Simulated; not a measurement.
# Sr4Br8, a composed functional: a self-consistent calculation at fixed positions

Program: an electronic-structure code (development build), plane waves with its own PAW datasets. The cell is a known structure type with other elements put in, at an estimated volume. It was generated, and needn't be a real material.

## Input

Lengths are in Å, energies in eV and positions fractional. Keys for the starting density, mixing and convergence are left out.

```yaml
crystal:
  lattice:
    - [11.391551, 0.0, 0.0]
    - [0.0, 4.546271, 0.0]
    - [0.0, 0.0, 7.747142]
  atoms:
    - { symbol: Sr, position: [0.17, 0.25, 0.13] }
    - { symbol: Sr, position: [0.33, 0.75, 0.63] }
    - { symbol: Sr, position: [0.67, 0.25, 0.37] }
    - { symbol: Sr, position: [0.83, 0.75, 0.87] }
    - { symbol: Br, position: [0.392, 0.25, 0.377] }
    - { symbol: Br, position: [0.108, 0.75, 0.877] }
    - { symbol: Br, position: [0.892, 0.25, 0.123] }
    - { symbol: Br, position: [0.608, 0.75, 0.623] }
    - { symbol: Br, position: [0.38, 0.25, 0.883] }
    - { symbol: Br, position: [0.12, 0.75, 0.383] }
    - { symbol: Br, position: [0.88, 0.25, 0.617] }
    - { symbol: Br, position: [0.62, 0.75, 0.117] }
kpoints:
  mp_grid: { grid: [2, 4, 3], shift: [0.0, 0.0, 0.0] }
magnetization:
  spin_polarized: false
scf:
  occupations: { method: fermi_dirac }
  lower_state_search: "off"
hamiltonian:
  pseudopotentials: { kind: paw }
  xc: { exchange: r2scan, correlation: pbesol }
basis:
  ecutwfc: 500
```

## Result

- Free energy: -36670.1919 eV per cell, -3055.8493 eV per atom (its zero depends on the PAW datasets)
- Energy extrapolated to zero smearing: -36670.1919 eV per cell
- Valence electrons: 96
- k-points at the start of the run: 12
- Spin: not polarised

Electrons near each atom are the smooth valence density's integral over a sphere (radii in Å: Sr 1.40, Br 1.40). The spheres may overlap, only waves up to 11 Å⁻¹ are summed, and the values aren't ionic charges.

| Atom | Electrons |
|---|---|
| Sr 1 | 7.98 |
| Sr 2 | 7.98 |
| Sr 3 | 7.98 |
| Sr 4 | 7.98 |
| Br 5 | 6.19 |
| Br 6 | 6.19 |
| Br 7 | 6.19 |
| Br 8 | 6.19 |
| Br 9 | 6.17 |
| Br 10 | 6.17 |
| Br 11 | 6.17 |
| Br 12 | 6.17 |

Long-wave Fourier components of the smooth valence density, as its integral over the cell times exp(-iG·r), in electrons:

| h k l | d, Å | Re | Im |
|---|---|---|---|
| 1 0 1 | 6.406 | 10.7 | 0.00 |
| 1 0 -1 | 6.406 | 10.7 | 0.00 |
| 2 0 0 | 5.696 | -9.88 | 0.00 |
| 2 0 1 | 4.589 | -16.3 | 0.00 |
| 2 0 -1 | 4.589 | 16.3 | 0.00 |
| 0 1 1 | 3.921 | -17.7 | 0.00 |
| 0 1 -1 | 3.921 | 17.7 | 0.00 |
| 0 0 2 | 3.874 | 0.66 | 0.00 |
| 1 1 1 | 3.708 | -14.7 | 0.00 |
| 1 1 -1 | 3.708 | -14.7 | 0.00 |
| 1 -1 1 | 3.708 | 14.7 | 0.00 |
| 1 -1 -1 | 3.708 | 14.7 | 0.00 |
| 1 0 2 | 3.667 | 1.18 | 0.00 |
| 1 0 -2 | 3.667 | -1.18 | 0.00 |

This state isn't known to be the ground state.
